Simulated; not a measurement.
# Sr2Ag2H2, PBE0: a self-consistent calculation at fixed positions

Program: an electronic-structure code (development build), plane waves with its own PAW datasets. The cell is a known structure type with other elements put in, at an estimated volume. It was generated, and needn't be a real material.

## Input

Lengths are in Å, energies in eV and positions fractional. Keys for the starting density, mixing and convergence are left out.

```yaml
crystal:
  lattice:
    - [4.356442, 0.0, 0.0]
    - [-2.178221, 3.77279, 0.0]
    - [0.0, 0.0, 7.576421]
  atoms:
    - { symbol: Sr, position: [0.0, 0.0, 0.0] }
    - { symbol: Sr, position: [0.0, 0.0, 0.5] }
    - { symbol: Ag, position: [0.3333, 0.6667, 0.25] }
    - { symbol: Ag, position: [0.6666, 0.3333, 0.75] }
    - { symbol: H, position: [0.3333, 0.6667, 0.75] }
    - { symbol: H, position: [0.6666, 0.3333, 0.25] }
kpoints:
  mp_grid: { grid: [3, 3, 2], shift: [0, 0, 0] }
magnetization:
  spin_polarized: false
scf:
  occupations: { method: fermi_dirac, width: 0.0453 }
hamiltonian:
  pseudopotentials: { kind: paw }
  xc: pbe0
basis:
  ecutwfc: 420
```

## Result

The hybrid ran on the mesh above. Its free energy and density were then corrected to a 5×5×3 mesh, by adding the change that a PBE run showed between the two meshes.

- Free energy: -22310.4354 eV per cell, -3718.4059 eV per atom (its zero depends on the PAW datasets)
- Valence electrons: 60
- k-points at the start of the run: 8
- Spin: not polarised

Electrons near each atom are the smooth valence density's integral over a sphere (radii in Å: Sr 1.40, Ag 1.40, H 0.66). The spheres may overlap, only waves up to 11 Å⁻¹ are summed, and the values aren't ionic charges.

| Atom | Electrons |
|---|---|
| Sr 1 | 8.04 |
| Sr 2 | 8.04 |
| Ag 3 | 18.10 |
| Ag 4 | 18.10 |
| H 5 | 0.51 |
| H 6 | 0.51 |

Long-wave Fourier components of the smooth valence density, as its integral over the cell times exp(-iG·r), in electrons:

| h k l | d, Å | Re | Im |
|---|---|---|---|
| 0 0 2 | 3.788 | -19.0 | 0.00 |
| 0 1 0 | 3.773 | -3.85 | 0.00 |
| 1 0 0 | 3.773 | -3.88 | 0.00 |
| 1 -1 0 | 3.773 | -3.88 | 0.00 |
| 0 1 1 | 3.377 | 22.4 | 0.00 |
| 0 1 -1 | 3.377 | -22.4 | 0.00 |
| 1 0 1 | 3.377 | -22.4 | -0.01 |
| 1 0 -1 | 3.377 | 22.4 | 0.01 |
| 1 -1 1 | 3.377 | 22.4 | 0.01 |
| 1 -1 -1 | 3.377 | -22.4 | -0.01 |
| 0 1 2 | 2.673 | 20.1 | 0.00 |
| 0 1 -2 | 2.673 | 20.1 | 0.00 |
| 1 0 2 | 2.673 | 20.1 | 0.00 |
| 1 0 -2 | 2.673 | 20.1 | 0.00 |

This state isn't known to be the ground state.
